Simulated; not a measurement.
# Li2TeO2, PBE0: a self-consistent calculation at fixed positions

Program: an electronic-structure code (development build), plane waves with its own PAW datasets. The cell is a known structure type with other elements put in, then strained and with its atoms displaced. It was generated, and needn't be a real material.

## Input

Lengths are in Å, energies in eV and positions fractional. Keys for the starting density, mixing and convergence are left out.

```yaml
crystal:
  lattice:
    - [3.20986, 5.523666, 0.004981]
    - [-3.072875, 5.444578, 0.096699]
    - [-0.065512, 0.041931, 4.77812]
  atoms:
    - { symbol: Li, position: [0.336111, 0.331275, 0.273814] }
    - { symbol: Li, position: [0.665711, 0.664947, 0.722751] }
    - { symbol: Te, position: [0.000181, 0.003731, 0.998826] }
    - { symbol: O, position: [0.998408, 0.003686, 0.387313] }
    - { symbol: O, position: [0.003505, 0.995304, 0.613569] }
kpoints:
  mp_grid: { grid: [2, 2, 3], shift: [0, 0, 0] }
magnetization:
  spin_polarized: false
scf:
  occupations: { method: fermi_dirac }
hamiltonian:
  pseudopotentials: { kind: paw }
  xc: pbe0
basis:
  ecutwfc: 420
```

## Result

The hybrid ran on the mesh above. Its free energy and density were then corrected to a 3×4×4 mesh, by adding the change that a PBE run showed between the two meshes.

- Free energy: -8516.2053 eV per cell, -1703.2411 eV per atom (its zero depends on the PAW datasets)
- Valence electrons: 34
- k-points at the start of the run: 8
- Spin: not polarised

Electrons near each atom are the smooth valence density's integral over a sphere (radii in Å: Li 1.40, Te 1.40, O 0.95). The spheres may overlap, only waves up to 11 Å⁻¹ are summed, and the values aren't ionic charges.

| Atom | Electrons |
|---|---|
| Li 1 | 2.16 |
| Li 2 | 2.16 |
| Te 3 | 14.61 |
| O 4 | 6.79 |
| O 5 | 6.80 |

Long-wave Fourier components of the smooth valence density, as its integral over the cell times exp(-iG·r), in electrons:

| h k l | d, Å | Re | Im |
|---|---|---|---|
| 1 0 0 | 5.510 | 21.8 | -0.07 |
| 1 1 0 | 5.482 | 21.9 | -0.37 |
| 0 1 0 | 5.390 | 21.8 | -0.31 |
| 0 0 1 | 4.776 | 4.18 | 0.11 |
| 1 0 -1 | 3.638 | 7.02 | -0.12 |
| 0 1 1 | 3.636 | 0.54 | -0.25 |
| 1 1 1 | 3.635 | 7.08 | -0.09 |
| 1 0 1 | 3.581 | 0.81 | 0.11 |
| 1 1 -1 | 3.568 | 0.70 | -0.33 |
| 0 1 -1 | 3.516 | 7.06 | -0.36 |
| 2 1 0 | 3.194 | 22.3 | -0.33 |
| 1 -1 0 | 3.140 | 21.9 | 0.06 |
| 1 2 0 | 3.124 | 21.9 | -0.37 |
| 2 0 0 | 2.755 | 15.1 | -0.10 |

This state isn't known to be the ground state.
